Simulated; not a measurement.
# AuCrSe2, a composed functional: a self-consistent calculation at fixed positions

Program: an electronic-structure code (development build), plane waves with its own PAW datasets. The cell is a known structure type with other elements put in, then strained and with its atoms displaced. It was generated, and needn't be a real material.

## Input

Lengths are in Å, energies in eV and positions fractional. Keys for the starting density, mixing and convergence are left out.

```yaml
crystal:
  lattice:
    - [1.895255, 3.312208, -0.032888]
    - [-1.74841, 3.227427, -0.004694]
    - [-1.855281, 1.002967, 7.499423]
  atoms:
    - { symbol: Au, position: [0.79193, 0.410732, 0.48151], spin: 0.0 }
    - { symbol: Cr, position: [0.223999, 0.3643, 0.980697], spin: 3.0 }
    - { symbol: Se, position: [0.002609, 0.085292, 0.812206], spin: 0.0 }
    - { symbol: Se, position: [0.657791, 0.56428, 0.173075], spin: 0.0 }
kpoints:
  mp_grid: { grid: [3, 4, 1], shift: [0, 0, 0] }
magnetization:
  spin_polarized: true
scf:
  occupations: { method: cold, width: 0.1012 }
hamiltonian:
  pseudopotentials: { kind: paw }
  xc: { exchange: pbe, correlation: pbe, exx: { coeff: 0.061 } }
basis:
  ecutwfc: 420
```

## Result

The hybrid ran on the mesh above. Its free energy and density were then corrected to a 6×6×3 mesh, by adding the change that a PBE run showed between the two meshes.

- Free energy: -27466.3388 eV per cell, -6866.5847 eV per atom (its zero depends on the PAW datasets)
- Valence electrons: 65
- k-points at the start of the run: 7
- Spin: collinear
- Total spin moment of the cell: about 3.1 μB

Electrons near each atom are the smooth valence density's integral over a sphere (radii in Å: Au 1.40, Cr 1.40, Se 1.40). The spheres may overlap, only waves up to 11 Å⁻¹ are summed, and the values aren't ionic charges. The spin moments are the program's own, from other spheres that don't overlap.

| Atom | Electrons | Spin moment, μB |
|---|---|---|
| Au 1 | 17.84 | -0.01 |
| Cr 2 | 13.46 | 2.61 |
| Se 3 | 15.34 | -0.04 |
| Se 4 | 15.26 | -0.07 |

Long-wave Fourier components of the smooth valence density, as its integral over the cell times exp(-iG·r), in electrons:

| h k l | d, Å | Re | Im |
|---|---|---|---|
| 0 0 1 | 7.491 | 8.07 | 0.12 |
| 0 0 2 | 3.745 | 7.99 | 4.28 |
| 1 1 0 | 3.238 | 7.00 | -23.9 |
| 1 0 0 | 3.202 | 9.92 | 11.6 |
| 1 0 -1 | 3.132 | -11.1 | -32.3 |
| 1 1 1 | 3.128 | -13.3 | 14.8 |
| 0 1 1 | 3.094 | 12.0 | 17.3 |
| 0 1 0 | 3.001 | -16.7 | -14.5 |
| 1 1 -1 | 2.838 | -0.77 | 2.99 |
| 1 0 1 | 2.786 | 10.1 | -0.80 |
| 0 1 2 | 2.737 | -5.45 | -0.13 |
| 1 0 -2 | 2.654 | -6.66 | -15.6 |
| 1 1 2 | 2.629 | -14.2 | 7.44 |
| 0 1 -1 | 2.554 | -6.07 | -16.9 |

This state isn't known to be the ground state.
